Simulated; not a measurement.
# Ru2Ti2, PBE with spin-orbit coupling: a self-consistent calculation at fixed positions

Program: an electronic-structure code (development build), plane waves with its own PAW datasets. The cell matches entry 1527977 of the Crystallography Open Database, at 1.042 times its volume per atom.

## Input

Lengths are in Å, energies in eV and positions fractional. Keys for the starting density, mixing and convergence are left out.

```yaml
crystal:
  lattice:
    - [3.109333, 0.0, 0.0]
    - [0.0, 6.218666, 0.0]
    - [0.0, 0.0, 3.109333]
  atoms:
    - { symbol: Ru, position: [0.0, 0.0, 0.0], spin: 2, spin_axis: [0.0, 0.0, 1.0] }
    - { symbol: Ru, position: [0.0, 0.5, 0.0], spin: 2, spin_axis: [0.0, 0.0, 1.0] }
    - { symbol: Ti, position: [0.5, 0.25, 0.5], spin: 1, spin_axis: [0.0, 0.0, 1.0] }
    - { symbol: Ti, position: [0.5, 0.75, 0.5], spin: 1, spin_axis: [0.0, 0.0, 1.0] }
kpoints:
  mp_grid: { grid: [6, 3, 6], shift: [0.0, 0.5, 0.0] }
magnetization:
  noncollinear: true
  spin_orbit: true
scf:
  occupations: { method: fermi_dirac }
hamiltonian:
  pseudopotentials: { kind: paw_fr }
  xc: pbe
basis:
  ecutwfc: 420
```

## Result

- Free energy: -16762.9778 eV per cell, -4190.7444 eV per atom (its zero depends on the PAW datasets)
- Energy extrapolated to zero smearing: -16762.9577 eV per cell
- Valence electrons: 56
- k-points at the start of the run: 32
- Spin: spinor wavefunctions, with every site's spin moment under 0.01 μB

Electrons near each atom are the smooth valence density's integral over a sphere (radii in Å: Ru 1.40, Ti 1.40). The spheres may overlap, only waves up to 11 Å⁻¹ are summed, and the values aren't ionic charges.

| Atom | Electrons |
|---|---|
| Ru 1 | 15.25 |
| Ru 2 | 15.25 |
| Ti 3 | 11.12 |
| Ti 4 | 11.12 |

Long-wave Fourier components of the smooth valence density, as its integral over the cell times exp(-iG·r), in electrons:

| h k l | d, Å | Re | Im |
|---|---|---|---|
| 0 0 1 | 3.109 | 4.98 | 0.00 |
| 0 2 0 | 3.109 | 4.95 | 0.00 |
| 1 0 0 | 3.109 | 4.98 | 0.00 |
| 0 2 1 | 2.199 | 24.0 | 0.00 |
| 0 2 -1 | 2.199 | 24.0 | 0.00 |
| 1 0 1 | 2.199 | 24.0 | 0.00 |
| 1 0 -1 | 2.199 | 24.0 | 0.00 |
| 1 2 0 | 2.199 | 24.0 | 0.00 |
| 1 -2 0 | 2.199 | 24.0 | 0.00 |
| 1 2 1 | 1.795 | 1.14 | 0.00 |
| 1 2 -1 | 1.795 | 1.14 | 0.00 |
| 1 -2 1 | 1.795 | 1.14 | 0.00 |
| 1 -2 -1 | 1.795 | 1.14 | 0.00 |
| 0 0 2 | 1.555 | 13.1 | 0.00 |

This state isn't known to be the ground state.
